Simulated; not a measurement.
# Ga3K3Nd3, r2SCAN +U: a self-consistent calculation at fixed positions

Program: an electronic-structure code (development build), plane waves with its own PAW datasets. The cell is a known structure type with other elements put in, at an estimated volume. It was generated, and needn't be a real material.

## Input

Lengths are in Å, energies in eV and positions fractional. Keys for the starting density, mixing and convergence are left out.

```yaml
crystal:
  lattice:
    - [4.08104832, 7.06857927, 0.0]
    - [-4.08104832, 7.06857927, 0.0]
    - [0.0, 0.0, 4.94506391]
  atoms:
    - { symbol: Ga, position: [0.6667, 0.6666, 0.5] }
    - { symbol: Ga, position: [0.3333, 0.3334, 0.5] }
    - { symbol: K, position: [0.7558, 0.2442, 0.5] }
    - { symbol: K, position: [0.2442, 0.0, 0.5] }
    - { symbol: K, position: [0.0, 0.7558, 0.5] }
    - { symbol: Ga, position: [0.0, 0.0, 0.0] }
    - { symbol: Nd, position: [0.42356, 0.57644, 0.0], spin: 3.0 }
    - { symbol: Nd, position: [0.57644, 0.0, 0.0], spin: -3.0 }
    - { symbol: Nd, position: [0.0, 0.42356, 0.0], spin: 3.0 }
kpoints:
  mp_grid: { grid: [3, 3, 4], shift: [0.0, 0.0, 0.0] }
magnetization:
  spin_polarized: true
scf:
  occupations: { method: fermi_dirac }
hamiltonian:
  pseudopotentials: { kind: paw }
  xc: r2scan
  hubbard:
    projectors: all-electron-ortho-atomic
    sites: [{ species: Nd, l: f, u: 7.29, j: 0.63 }]
basis:
  ecutwfc: 500
```

## Result

- Free energy: -38034.3424 eV per cell, -4226.0380 eV per atom (its zero depends on the PAW datasets)
- Energy extrapolated to zero smearing: -38034.2430 eV per cell
- Valence electrons: 108
- k-points at the start of the run: 19 (the crystal's symmetry wasn't imposed)
- Spin: collinear
- Total spin moment of the cell: about 3.1 μB

Electrons near each atom are the smooth valence density's integral over a sphere (radii in Å: Ga 1.40, K 1.40, Nd 1.40). The spheres may overlap, only waves up to 11 Å⁻¹ are summed, and the values aren't ionic charges. The spin moments are the program's own, from other spheres that don't overlap.

| Atom | Electrons | Spin moment, μB |
|---|---|---|
| Ga 1 | 11.90 | -0.41 |
| Ga 2 | 11.90 | 0.39 |
| K 3 | 7.97 | -0.04 |
| K 4 | 7.97 | -0.04 |
| K 5 | 7.97 | -0.04 |
| Ga 6 | 11.96 | -0.38 |
| Nd 7 | 11.65 | 3.98 |
| Nd 8 | 11.65 | -4.03 |
| Nd 9 | 11.65 | 3.98 |

Long-wave Fourier components of the smooth valence density, as its integral over the cell times exp(-iG·r), in electrons:

| h k l | d, Å | Re | Im |
|---|---|---|---|
| 1 0 0 | 7.069 | -0.81 | 0.02 |
| 0 1 0 | 7.069 | -0.83 | 0.01 |
| 1 1 0 | 7.069 | -0.80 | -0.01 |
| 0 0 1 | 4.945 | -1.11 | 0.00 |
| 1 -1 0 | 4.081 | 15.2 | 3.70 |
| 1 2 0 | 4.081 | 15.2 | 3.71 |
| 2 1 0 | 4.081 | 15.2 | -3.70 |
| 1 0 1 | 4.052 | 7.47 | -0.01 |
| 1 0 -1 | 4.052 | 7.46 | 0.00 |
| 0 1 1 | 4.052 | 7.47 | -0.02 |
| 0 1 -1 | 4.052 | 7.47 | -0.02 |
| 1 1 1 | 4.052 | 7.47 | 0.02 |
| 1 1 -1 | 4.052 | 7.47 | 0.01 |
| 2 0 0 | 3.534 | 11.5 | 0.00 |

This state isn't known to be the ground state. An open f shell has many self-consistent states, and a run often ends in a higher one.
